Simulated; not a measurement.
# SiGe, a composed functional: a self-consistent calculation at fixed positions

Program: an electronic-structure code (development build), plane waves with its own PAW datasets. The cell is a known structure type with other elements put in, at an estimated volume. It was generated, and needn't be a real material.

## Input

Lengths are in Å, energies in eV and positions fractional. Keys for the starting density, mixing and convergence are left out.

```yaml
crystal:
  lattice:
    - [3.076932, 0.0, 0.0]
    - [0.0, 3.076932, 0.0]
    - [0.0, 0.0, 3.076932]
  atoms:
    - { symbol: Si, position: [0.5, 0.5, 0.5] }
    - { symbol: Ge, position: [0.0, 0.0, 0.0] }
kpoints:
  mp_grid: { grid: [6, 6, 6], shift: [0.0, 0.0, 0.0] }
magnetization:
  spin_polarized: false
scf:
  occupations: { method: methfessel_paxton, width: 0.1523 }
  lower_state_search: "off"
hamiltonian:
  pseudopotentials: { kind: paw }
  xc: { exchange: rpbe, correlation: lda }
basis:
  ecutwfc: 420
```

## Result

- Free energy: -4987.1889 eV per cell, -2493.5945 eV per atom (its zero depends on the PAW datasets)
- Energy extrapolated to zero smearing: -4987.1885 eV per cell
- Valence electrons: 18
- k-points at the start of the run: 20
- Spin: not polarised

Electrons near each atom are the smooth valence density's integral over a sphere (radii in Å: Si 1.40, Ge 1.40). The spheres may overlap, only waves up to 11 Å⁻¹ are summed, and the values aren't ionic charges.

| Atom | Electrons |
|---|---|
| Si 1 | 3.33 |
| Ge 2 | 13.26 |

Long-wave Fourier components of the smooth valence density, as its integral over the cell times exp(-iG·r), in electrons:

| h k l | d, Å | Re | Im |
|---|---|---|---|
| 0 0 1 | 3.077 | 8.66 | 0.00 |
| 0 1 0 | 3.077 | 8.66 | 0.00 |
| 1 0 0 | 3.077 | 8.66 | 0.00 |
| 0 1 1 | 2.176 | 7.99 | 0.00 |
| 0 1 -1 | 2.176 | 7.99 | 0.00 |
| 1 0 1 | 2.176 | 7.99 | 0.00 |
| 1 0 -1 | 2.176 | 7.99 | 0.00 |
| 1 1 0 | 2.176 | 7.99 | 0.00 |
| 1 -1 0 | 2.176 | 7.99 | 0.00 |
| 1 1 1 | 1.776 | 6.72 | 0.00 |
| 1 1 -1 | 1.776 | 6.72 | 0.00 |
| 1 -1 1 | 1.776 | 6.72 | 0.00 |
| 1 -1 -1 | 1.776 | 6.72 | 0.00 |
| 0 0 2 | 1.538 | 5.53 | 0.00 |

This state isn't known to be the ground state.
